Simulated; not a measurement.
# Ca2CuO3, BLYP: a self-consistent calculation at fixed positions

Program: an electronic-structure code (development build), plane waves with its own PAW datasets. The cell is strained, with displaced atoms. It was generated, and needn't be a real material.

## Input

Lengths are in Å, energies in eV and positions fractional. Keys for the starting density, mixing and convergence are left out.

```yaml
crystal:
  lattice:
    - [-0.010588, -0.007368, 3.199726]
    - [0.0068, -3.732534, 0.008543]
    - [5.975874, 1.858939, -1.624016]
  atoms:
    - { symbol: Ca, position: [0.703489, 0.131838, 0.276299] }
    - { symbol: Ca, position: [0.331757, 0.823026, 0.728339] }
    - { symbol: Cu, position: [0.073734, 0.490304, 0.029227] }
    - { symbol: O, position: [0.860307, 0.334071, 0.682913] }
    - { symbol: O, position: [0.077164, 0.679392, 0.285223] }
    - { symbol: O, position: [0.040544, 0.982181, 0.013389] }
kpoints:
  mp_grid: { grid: [6, 5, 3], shift: [0.5, 0.5, 0.5] }
magnetization:
  spin_polarized: false
scf:
  occupations: { method: fermi_dirac }
  lower_state_search: "off"
hamiltonian:
  pseudopotentials: { kind: paw }
  xc: blyp
basis:
  ecutwfc: 420
```

## Result

- Free energy: -11991.3782 eV per cell, -1998.5630 eV per atom (its zero depends on the PAW datasets)
- Energy extrapolated to zero smearing: -11991.3578 eV per cell
- Valence electrons: 57
- k-points at the start of the run: 45
- Spin: not polarised

Electrons near each atom are the smooth valence density's integral over a sphere (radii in Å: Ca 1.40, Cu 1.40, O 0.95). The spheres may overlap, only waves up to 11 Å⁻¹ are summed, and the values aren't ionic charges.

| Atom | Electrons |
|---|---|
| Ca 1 | 8.93 |
| Ca 2 | 8.68 |
| Cu 3 | 20.42 |
| O 4 | 5.66 |
| O 5 | 5.92 |
| O 6 | 5.83 |

Long-wave Fourier components of the smooth valence density, as its integral over the cell times exp(-iG·r), in electrons:

| h k l | d, Å | Re | Im |
|---|---|---|---|
| 0 0 1 | 5.974 | 16.7 | -3.98 |
| 0 1 0 | 3.566 | -7.93 | 0.80 |
| 0 1 -1 | 3.559 | -7.65 | -0.29 |
| 1 0 -1 | 3.096 | 12.0 | -3.60 |
| 1 0 0 | 3.086 | 20.1 | -5.76 |
| 0 0 2 | 2.987 | -0.10 | -7.10 |
| 0 1 1 | 2.728 | -10.4 | 1.10 |
| 0 1 -2 | 2.718 | -8.98 | -7.81 |
| 1 0 -2 | 2.502 | 15.4 | -2.15 |
| 1 0 1 | 2.486 | 17.0 | -12.3 |
| 1 1 -1 | 2.435 | -24.9 | 1.81 |
| 1 -1 0 | 2.424 | -23.3 | 5.68 |
| 1 1 -2 | 2.257 | -7.91 | 0.18 |
| 1 1 0 | 2.253 | -1.91 | 4.72 |

This state isn't known to be the ground state.
